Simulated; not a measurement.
# LiMgP, r2SCAN: a self-consistent calculation at fixed positions

Program: an electronic-structure code (development build), plane waves with its own PAW datasets. The cell is a known structure type with other elements put in, at an estimated volume. It was generated, and needn't be a real material.

## Input

Lengths are in Å, energies in eV and positions fractional. Keys for the starting density, mixing and convergence are left out.

```yaml
crystal:
  lattice:
    - [0.0, 2.927167, 2.927167]
    - [2.927167, 0.0, 2.927167]
    - [2.927167, 2.927167, 0.0]
  atoms:
    - { symbol: Li, position: [0.75, 0.75, 0.75] }
    - { symbol: Mg, position: [0.25, 0.25, 0.25] }
    - { symbol: P, position: [0.0, 0.0, 0.0] }
kpoints:
  mp_grid: { grid: [5, 5, 5], shift: [0.0, 0.0, 0.0] }
magnetization:
  spin_polarized: false
scf:
  occupations: { method: fermi_dirac, width: 0.029 }
  lower_state_search: "off"
hamiltonian:
  pseudopotentials: { kind: paw }
  xc: r2scan
basis:
  ecutwfc: 500
```

## Result

- Free energy: -2893.3539 eV per cell, -964.4513 eV per atom (its zero depends on the PAW datasets)
- Energy extrapolated to zero smearing: -2893.3539 eV per cell
- Valence electrons: 18
- k-points at the start of the run: 10
- Spin: not polarised

Electrons near each atom are the smooth valence density's integral over a sphere (radii in Å: Li 1.40, Mg 1.40, P 1.39). The spheres may overlap, only waves up to 11 Å⁻¹ are summed, and the values aren't ionic charges.

| Atom | Electrons |
|---|---|
| Li 1 | 2.96 |
| Mg 2 | 9.13 |
| P 3 | 4.76 |

Long-wave Fourier components of the smooth valence density, as its integral over the cell times exp(-iG·r), in electrons:

| h k l | d, Å | Re | Im |
|---|---|---|---|
| 0 0 1 | 3.380 | 2.41 | -5.46 |
| 0 1 0 | 3.380 | 2.41 | -5.46 |
| 1 0 0 | 3.380 | 2.41 | -5.46 |
| 1 1 1 | 3.380 | 2.41 | 5.46 |
| 0 1 1 | 2.927 | -7.08 | 0.00 |
| 1 0 1 | 2.927 | -7.08 | 0.00 |
| 1 1 0 | 2.927 | -7.08 | 0.00 |
| 0 1 -1 | 2.070 | 7.75 | 0.00 |
| 1 0 -1 | 2.070 | 7.75 | 0.00 |
| 1 1 2 | 2.070 | 7.75 | 0.00 |
| 1 2 1 | 2.070 | 7.75 | 0.00 |
| 1 -1 0 | 2.070 | 7.75 | 0.00 |
| 2 1 1 | 2.070 | 7.75 | 0.00 |
| 0 1 2 | 1.765 | -0.08 | 3.90 |

This state isn't known to be the ground state.
